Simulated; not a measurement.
# H6Tl2Pb6, a composed functional: a self-consistent calculation at fixed positions

Program: an electronic-structure code (development build), plane waves with its own PAW datasets. The cell is a known structure type with other elements put in, at an estimated volume. It was generated, and needn't be a real material.

## Input

Lengths are in Å, energies in eV and positions fractional. Keys for the starting density, mixing and convergence are left out.

```yaml
crystal:
  lattice:
    - [8.891123, 0.0, 0.0]
    - [-4.445561, 7.69994, 0.0]
    - [0.0, 0.0, 4.322021]
  atoms:
    - { symbol: H, position: [0.176, 0.138, 0.25] }
    - { symbol: H, position: [0.038, 0.176, 0.75] }
    - { symbol: H, position: [0.862, 0.038, 0.25] }
    - { symbol: H, position: [0.824, 0.862, 0.75] }
    - { symbol: H, position: [0.962, 0.824, 0.25] }
    - { symbol: H, position: [0.138, 0.962, 0.75] }
    - { symbol: Tl, position: [0.6667, 0.3333, 0.25] }
    - { symbol: Tl, position: [0.3334, 0.6667, 0.75] }
    - { symbol: Pb, position: [0.068, 0.369, 0.25] }
    - { symbol: Pb, position: [0.699, 0.068, 0.75] }
    - { symbol: Pb, position: [0.631, 0.699, 0.25] }
    - { symbol: Pb, position: [0.932, 0.631, 0.75] }
    - { symbol: Pb, position: [0.301, 0.932, 0.25] }
    - { symbol: Pb, position: [0.369, 0.301, 0.75] }
kpoints:
  mp_grid: { grid: [3, 3, 4], shift: [0.0, 0.0, 0.0] }
magnetization:
  spin_polarized: false
scf:
  occupations: { method: cold, width: 0.2853 }
  lower_state_search: "off"
hamiltonian:
  pseudopotentials: { kind: paw }
  xc:
    exchange: { pbe: { weight: 1.0, kappa: 0.512, mu: 0.1599 } }
    correlation: { pbe: { weight: 1.0, beta: 0.0605 } }
basis:
  ecutwfc: 420
```

## Result

- Free energy: -93557.4100 eV per cell, -6682.6721 eV per atom (its zero depends on the PAW datasets)
- Energy extrapolated to zero smearing: -93557.4117 eV per cell
- Valence electrons: 116
- k-points at the start of the run: 15
- Spin: not polarised

Electrons near each atom are the smooth valence density's integral over a sphere (radii in Å: H 0.66, Tl 1.40, Pb 1.40). The spheres may overlap, only waves up to 11 Å⁻¹ are summed, and the values aren't ionic charges.

| Atom | Electrons |
|---|---|
| H 1 | 0.49 |
| H 2 | 0.49 |
| H 3 | 0.49 |
| H 4 | 0.49 |
| H 5 | 0.49 |
| H 6 | 0.49 |
| Tl 7 | 11.29 |
| Tl 8 | 11.29 |
| Pb 9 | 11.87 |
| Pb 10 | 11.87 |
| Pb 11 | 11.88 |
| Pb 12 | 11.87 |
| Pb 13 | 11.87 |
| Pb 14 | 11.88 |

Long-wave Fourier components of the smooth valence density, as its integral over the cell times exp(-iG·r), in electrons:

| h k l | d, Å | Re | Im |
|---|---|---|---|
| 0 1 0 | 7.700 | -9.76 | 0.00 |
| 1 0 0 | 7.700 | -9.76 | 0.00 |
| 1 -1 0 | 7.700 | -9.76 | 0.00 |
| 1 1 0 | 4.446 | -6.21 | -0.01 |
| 1 -2 0 | 4.446 | -6.21 | -0.01 |
| 2 -1 0 | 4.446 | -6.21 | -0.01 |
| 0 2 0 | 3.850 | -12.5 | 0.00 |
| 2 0 0 | 3.850 | -12.5 | 0.01 |
| 2 -2 0 | 3.850 | -12.5 | 0.01 |
| 0 1 1 | 3.769 | -3.42 | 0.00 |
| 0 1 -1 | 3.769 | 3.42 | 0.00 |
| 1 0 1 | 3.769 | 3.42 | 0.00 |
| 1 0 -1 | 3.769 | -3.42 | 0.00 |
| 1 -1 1 | 3.769 | -3.42 | 0.00 |

This state isn't known to be the ground state.
